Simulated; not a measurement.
# LaB2Ir3, r2SCAN: a self-consistent calculation at fixed positions

Program: an electronic-structure code (development build), plane waves with its own PAW datasets. The cell is a crystal's, with a point defect. It was generated, and needn't be a real material.

## Input

Lengths are in Å, energies in eV and positions fractional. Keys for the starting density, mixing and convergence are left out.

```yaml
crystal:
  lattice:
    - [5.687806, -0.011616, -0.018869]
    - [-2.853962, 4.928347, -0.004384]
    - [-0.010607, -0.00897, 3.192542]
  atoms:
    - { symbol: La, position: [0.000739, 0.998832, 0.006012] }
    - { symbol: B, position: [0.51248, 0.012358, 0.525629] }
    - { symbol: Ir, position: [0.506775, 0.510147, 0.500079] }
    - { symbol: Ir, position: [0.025769, 0.513574, 0.489184] }
    - { symbol: B, position: [0.331279, 0.683358, 0.97819] }
    - { symbol: Ir, position: [0.656321, 0.332976, 0.994336] }
kpoints:
  mp_grid: { grid: [4, 4, 6], shift: [0.0, 0.0, 0.0] }
magnetization:
  spin_polarized: false
scf:
  occupations: { method: tetrahedron }
  lower_state_search: "off"
hamiltonian:
  pseudopotentials: { kind: paw }
  xc: r2scan
basis:
  ecutwfc: 500
```

## Result

- Free energy: -42421.4562 eV per cell, -7070.2427 eV per atom (its zero depends on the PAW datasets)
- Valence electrons: 68
- k-points at the start of the run: 52
- Spin: not polarised

Electrons near each atom are the smooth valence density's integral over a sphere (radii in Å: La 1.40, B 1.15, Ir 1.40). The spheres may overlap, only waves up to 11 Å⁻¹ are summed, and the values aren't ionic charges.

| Atom | Electrons |
|---|---|
| La 1 | 8.29 |
| B 2 | 2.54 |
| Ir 3 | 16.59 |
| Ir 4 | 16.42 |
| B 5 | 2.78 |
| Ir 6 | 16.96 |

Long-wave Fourier components of the smooth valence density, as its integral over the cell times exp(-iG·r), in electrons:

| h k l | d, Å | Re | Im |
|---|---|---|---|
| 1 -1 0 | 4.934 | -2.40 | -9.29 |
| 0 1 0 | 4.922 | -25.9 | -7.99 |
| 1 0 0 | 4.916 | -3.85 | 8.02 |
| 0 0 1 | 3.192 | -6.06 | -0.05 |
| 1 -2 0 | 2.848 | 12.9 | -0.09 |
| 2 -1 0 | 2.844 | -3.43 | 3.70 |
| 1 1 0 | 2.837 | 13.1 | 2.15 |
| 1 0 -1 | 2.688 | -0.83 | 8.51 |
| 0 1 -1 | 2.685 | 14.7 | -8.34 |
| 1 -1 -1 | 2.684 | -0.61 | -8.02 |
| 1 -1 1 | 2.677 | -0.19 | -7.87 |
| 0 1 1 | 2.672 | 15.1 | -7.45 |
| 1 0 1 | 2.667 | -1.34 | 6.15 |
| 2 -2 0 | 2.467 | 14.2 | 4.59 |

This state isn't known to be the ground state.
